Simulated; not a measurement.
# Pb2Ti2O6, r2SCAN: a self-consistent calculation at fixed positions

Program: an electronic-structure code (development build), plane waves with its own PAW datasets. The cell matches entry 2107526 of the Crystallography Open Database, at 0.994 times its volume per atom.

## Input

Lengths are in Å, energies in eV and positions fractional. Keys for the starting density, mixing and convergence are left out.

```yaml
crystal:
  lattice:
    - [3.93532611, 0.0, 4.03172589]
    - [0.0, 3.93532611, 0.0]
    - [3.93532611, 0.0, -4.03172589]
  atoms:
    - { symbol: Pb, position: [0.0, 0.0, 0.0] }
    - { symbol: Pb, position: [0.5, 0.0, 0.5] }
    - { symbol: Ti, position: [0.0125, 0.5, 0.4875] }
    - { symbol: Ti, position: [0.5125, 0.5, 0.9875] }
    - { symbol: O, position: [0.286, 0.5, 0.214] }
    - { symbol: O, position: [0.786, 0.5, 0.714] }
    - { symbol: O, position: [0.036, 0.0, 0.464] }
    - { symbol: O, position: [0.536, 0.0, 0.964] }
    - { symbol: O, position: [0.286, 0.5, 0.714] }
    - { symbol: O, position: [0.786, 0.5, 0.214] }
kpoints:
  mp_grid: { grid: [3, 5, 3], shift: [0.5, 0.0, 0.5] }
magnetization:
  spin_polarized: true
scf:
  occupations: { method: fermi_dirac }
hamiltonian:
  pseudopotentials: { kind: paw }
  xc: r2scan
basis:
  ecutwfc: 500
```

## Result

- Free energy: -32271.6583 eV per cell, -3227.1658 eV per atom (its zero depends on the PAW datasets)
- Energy extrapolated to zero smearing: -32271.6583 eV per cell
- Valence electrons: 88
- k-points at the start of the run: 12
- Spin: collinear, with every site's spin moment under 0.01 μB

Electrons near each atom are the smooth valence density's integral over a sphere (radii in Å: Pb 1.40, Ti 1.40, O 0.95). The spheres may overlap, only waves up to 11 Å⁻¹ are summed, and the values aren't ionic charges.

| Atom | Electrons |
|---|---|
| Pb 1 | 11.79 |
| Pb 2 | 11.79 |
| Ti 3 | 11.88 |
| Ti 4 | 11.88 |
| O 5 | 5.73 |
| O 6 | 5.73 |
| O 7 | 5.74 |
| O 8 | 5.74 |
| O 9 | 5.74 |
| O 10 | 5.74 |

Long-wave Fourier components of the smooth valence density, as its integral over the cell times exp(-iG·r), in electrons:

| h k l | d, Å | Re | Im |
|---|---|---|---|
| 1 0 -1 | 4.032 | -7.48 | 7.13 |
| 0 1 0 | 3.935 | -8.68 | 0.00 |
| 1 0 1 | 3.935 | -8.68 | 0.00 |
| 0 0 2 | 2.816 | 19.5 | -1.67 |
| 1 1 -1 | 2.816 | 19.5 | 1.67 |
| 1 -1 -1 | 2.816 | 19.5 | 1.67 |
| 2 0 0 | 2.816 | 19.5 | 1.67 |
| 1 1 1 | 2.783 | 18.5 | 0.00 |
| 1 -1 1 | 2.783 | 18.5 | 0.00 |
| 0 1 2 | 2.290 | 19.2 | 7.81 |
| 0 1 -2 | 2.290 | 19.2 | -7.81 |
| 2 1 0 | 2.290 | 19.2 | -7.81 |
| 2 -1 0 | 2.290 | 19.2 | -7.81 |
| 2 0 -2 | 2.016 | 29.2 | -17.6 |

This state isn't known to be the ground state.
